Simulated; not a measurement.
# ZnF6Re, PBE with spin-orbit coupling: a self-consistent calculation at fixed positions

Program: an electronic-structure code (development build), plane waves with its own PAW datasets. The cell is a known structure type with other elements put in, at an estimated volume. It was generated, and needn't be a real material.

## Input

Lengths are in Å, energies in eV and positions fractional. Keys for the starting density, mixing and convergence are left out.

```yaml
crystal:
  lattice:
    - [4.996109, 0.0, 0.0]
    - [-2.498054, 4.326759, 0.0]
    - [-2.498054, 1.442253, 4.406394]
  atoms:
    - { symbol: Zn, position: [0.5, 0.5, 0.5] }
    - { symbol: F, position: [0.421, 0.981, 0.249] }
    - { symbol: F, position: [0.019, 0.191, 0.249] }
    - { symbol: F, position: [0.809, 0.579, 0.249] }
    - { symbol: F, position: [0.579, 0.019, 0.751] }
    - { symbol: F, position: [0.981, 0.809, 0.751] }
    - { symbol: F, position: [0.191, 0.421, 0.751] }
    - { symbol: Re, position: [0.0, 0.0, 0.0], spin: 2, spin_axis: [-0.47432, 0.27385, 0.83667] }
kpoints:
  mp_grid: { grid: [5, 5, 4], shift: [0.5, 0.5, 0.5] }
magnetization:
  noncollinear: true
  spin_orbit: true
scf:
  occupations: { method: fermi_dirac }
hamiltonian:
  pseudopotentials: { kind: paw_fr }
  xc: pbe
basis:
  ecutwfc: 420
```

## Result

- Free energy: -19062.7259 eV per cell, -2382.8407 eV per atom (its zero depends on the PAW datasets)
- Energy extrapolated to zero smearing: -19062.7130 eV per cell
- Valence electrons: 69
- k-points at the start of the run: 50
- Spin: spinor wavefunctions
- Total spin moment of the cell: about (-2.4, 1.6, 0.1) μB

Electrons near each atom are the smooth valence density's integral over a sphere (radii in Å: Zn 1.40, F 0.96, Re 1.40). The spheres may overlap, only waves up to 11 Å⁻¹ are summed, and the values aren't ionic charges. The spin moments are the program's own, under a smooth weight round each atom that overlaps its neighbours', so an atom can show some of a neighbour's spin and they needn't add up to the total.

| Atom | Electrons | Spin moment (x, y, z), μB |
|---|---|---|
| Zn 1 | 10.72 | -0.06, 0.04, 0.00 |
| F 2 | 6.75 | -0.20, 0.14, 0.01 |
| F 3 | 6.75 | -0.20, 0.13, 0.00 |
| F 4 | 6.75 | -0.20, 0.13, 0.01 |
| F 5 | 6.75 | -0.20, 0.14, 0.01 |
| F 6 | 6.75 | -0.20, 0.13, 0.00 |
| F 7 | 6.75 | -0.20, 0.13, 0.01 |
| Re 8 | 14.67 | -1.44, 0.95, 0.04 |

Long-wave Fourier components of the smooth valence density, as its integral over the cell times exp(-iG·r), in electrons:

| h k l | d, Å | Re | Im |
|---|---|---|---|
| 0 0 1 | 4.406 | 1.31 | 0.00 |
| 0 1 0 | 4.112 | 6.75 | 0.00 |
| 1 0 0 | 4.112 | 6.75 | 0.00 |
| 1 -1 -1 | 4.112 | 6.75 | 0.00 |
| 0 1 1 | 3.620 | 14.5 | 0.00 |
| 1 0 -1 | 3.620 | 14.5 | 0.00 |
| 1 -1 0 | 3.620 | 14.5 | 0.00 |
| 0 1 -1 | 2.626 | 18.2 | 0.00 |
| 1 0 1 | 2.626 | 18.2 | 0.00 |
| 1 -1 -2 | 2.626 | 18.2 | 0.00 |
| 1 1 0 | 2.498 | 1.19 | 0.00 |
| 1 -2 -1 | 2.498 | 1.18 | 0.00 |
| 2 -1 -1 | 2.498 | 1.18 | 0.00 |
| 0 1 2 | 2.256 | -5.73 | 0.00 |

This state isn't known to be the ground state.
